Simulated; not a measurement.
# ScB2, revPBE: a self-consistent calculation at fixed positions

Program: an electronic-structure code (development build), plane waves with its own PAW datasets. The cell matches entry 1510831 of the Crystallography Open Database, at 1.033 times its volume per atom.

## Input

Lengths are in Å, energies in eV and positions fractional. Keys for the starting density, mixing and convergence are left out.

```yaml
crystal:
  lattice:
    - [3.18384239, 0.0, 0.0]
    - [-1.5919212, 2.75728837, 0.0]
    - [0.0, 0.0, 3.55781753]
  atoms:
    - { symbol: Sc, position: [0.0, 0.0, 0.0] }
    - { symbol: B, position: [0.3333, 0.6667, 0.5] }
    - { symbol: B, position: [0.6666, 0.3333, 0.5] }
kpoints:
  mp_grid: { grid: [6, 6, 5], shift: [0.0, 0.0, 0.5] }
magnetization:
  spin_polarized: false
scf:
  occupations: { method: gaussian, width: 0.0461 }
  lower_state_search: "off"
hamiltonian:
  pseudopotentials: { kind: paw }
  xc: revpbe
basis:
  ecutwfc: 420
```

## Result

- Free energy: -2454.8165 eV per cell, -818.2722 eV per atom (its zero depends on the PAW datasets)
- Energy extrapolated to zero smearing: -2454.8158 eV per cell
- Valence electrons: 17
- k-points at the start of the run: 39
- Spin: not polarised

Electrons near each atom are the smooth valence density's integral over a sphere (radii in Å: Sc 1.40, B 1.15). The spheres may overlap, only waves up to 11 Å⁻¹ are summed, and the values aren't ionic charges.

| Atom | Electrons |
|---|---|
| Sc 1 | 9.84 |
| B 2 | 3.10 |
| B 3 | 3.10 |

Long-wave Fourier components of the smooth valence density, as its integral over the cell times exp(-iG·r), in electrons:

| h k l | d, Å | Re | Im |
|---|---|---|---|
| 0 0 1 | 3.558 | 3.73 | 0.00 |
| 1 0 0 | 2.757 | 4.63 | 0.00 |
| 1 -1 0 | 2.757 | 4.63 | 0.00 |
| 0 1 0 | 2.757 | 4.63 | 0.00 |
| 1 0 1 | 2.179 | 5.26 | 0.00 |
| 1 0 -1 | 2.179 | 5.26 | 0.00 |
| 1 -1 1 | 2.179 | 5.26 | 0.00 |
| 1 -1 -1 | 2.179 | 5.26 | 0.00 |
| 0 1 1 | 2.179 | 5.26 | 0.00 |
| 0 1 -1 | 2.179 | 5.26 | 0.00 |
| 0 0 2 | 1.779 | 3.91 | 0.00 |
| 2 -1 0 | 1.592 | 2.87 | 0.00 |
| 1 1 0 | 1.592 | 2.87 | 0.00 |
| 1 -2 0 | 1.592 | 2.87 | 0.00 |

This state isn't known to be the ground state.
